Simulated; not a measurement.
# Sr3As3Na3, a composed functional: a self-consistent calculation at fixed positions

Program: an electronic-structure code (development build), plane waves with its own PAW datasets. The cell is strained, with displaced atoms. It was generated, and needn't be a real material.

## Input

Lengths are in Å, energies in eV and positions fractional. Keys for the starting density, mixing and convergence are left out.

```yaml
crystal:
  lattice:
    - [3.985208, 6.898412, 0.001143]
    - [-3.965342, 6.886943, -0.00144]
    - [0.001513, -0.000101, 4.667945]
  atoms:
    - { symbol: Sr, position: [0.600267, 0.432401, 0.495774] }
    - { symbol: Sr, position: [0.412319, 0.002384, 0.50002] }
    - { symbol: Sr, position: [0.997986, 0.596092, 0.485338] }
    - { symbol: As, position: [0.015351, 0.980232, 0.493341] }
    - { symbol: As, position: [0.340491, 0.311534, 0.014508] }
    - { symbol: As, position: [0.685647, 0.661743, 0.960875] }
    - { symbol: Na, position: [0.231578, 0.763433, 0.018559] }
    - { symbol: Na, position: [0.760813, 0.994319, 0.97157] }
    - { symbol: Na, position: [0.004632, 0.228982, 0.998553] }
kpoints:
  mp_grid: { grid: [3, 3, 4], shift: [0.0, 0.0, 0.0] }
magnetization:
  spin_polarized: false
scf:
  occupations: { method: cold, width: 0.0184 }
  lower_state_search: "off"
hamiltonian:
  pseudopotentials: { kind: paw }
  xc: { exchange: { slater: 0.63, b88: 0.37 }, correlation: pbe }
basis:
  ecutwfc: 420
```

## Result

- Free energy: -29141.2885 eV per cell, -3237.9209 eV per atom (its zero depends on the PAW datasets)
- Energy extrapolated to zero smearing: -29141.2885 eV per cell
- Valence electrons: 102
- k-points at the start of the run: 19
- Spin: not polarised

Electrons near each atom are the smooth valence density's integral over a sphere (radii in Å: Sr 1.40, As 1.40, Na 1.40). The spheres may overlap, only waves up to 11 Å⁻¹ are summed, and the values aren't ionic charges.

| Atom | Electrons |
|---|---|
| Sr 1 | 7.98 |
| Sr 2 | 8.01 |
| Sr 3 | 8.01 |
| As 4 | 13.98 |
| As 5 | 13.93 |
| As 6 | 13.98 |
| Na 7 | 8.35 |
| Na 8 | 8.35 |
| Na 9 | 8.34 |

Long-wave Fourier components of the smooth valence density, as the integral over the cell of the density times exp(-iG·r), in electrons:

| h k l | d, Å | Re | Im |
|---|---|---|---|
| 1 0 0 | 6.896 | 5.24 | 0.13 |
| 1 1 0 | 6.893 | 1.37 | -0.61 |
| 0 1 0 | 6.879 | 5.25 | 2.15 |
| 0 0 1 | 4.668 | 14.8 | 1.15 |
| 2 1 0 | 3.983 | 23.4 | -3.34 |
| 1 -1 0 | 3.975 | 22.8 | -5.53 |
| 1 2 0 | 3.974 | 19.5 | 6.79 |
| 1 0 1 | 3.866 | -15.5 | -0.34 |
| 1 1 -1 | 3.865 | -14.9 | 2.98 |
| 1 1 1 | 3.865 | -10.2 | -1.04 |
| 1 0 -1 | 3.865 | -4.28 | 2.46 |
| 0 1 -1 | 3.864 | -6.70 | -3.40 |
| 0 1 1 | 3.861 | -11.2 | -2.96 |
| 2 0 0 | 3.448 | 1.24 | -1.35 |

This state isn't known to be the ground state.
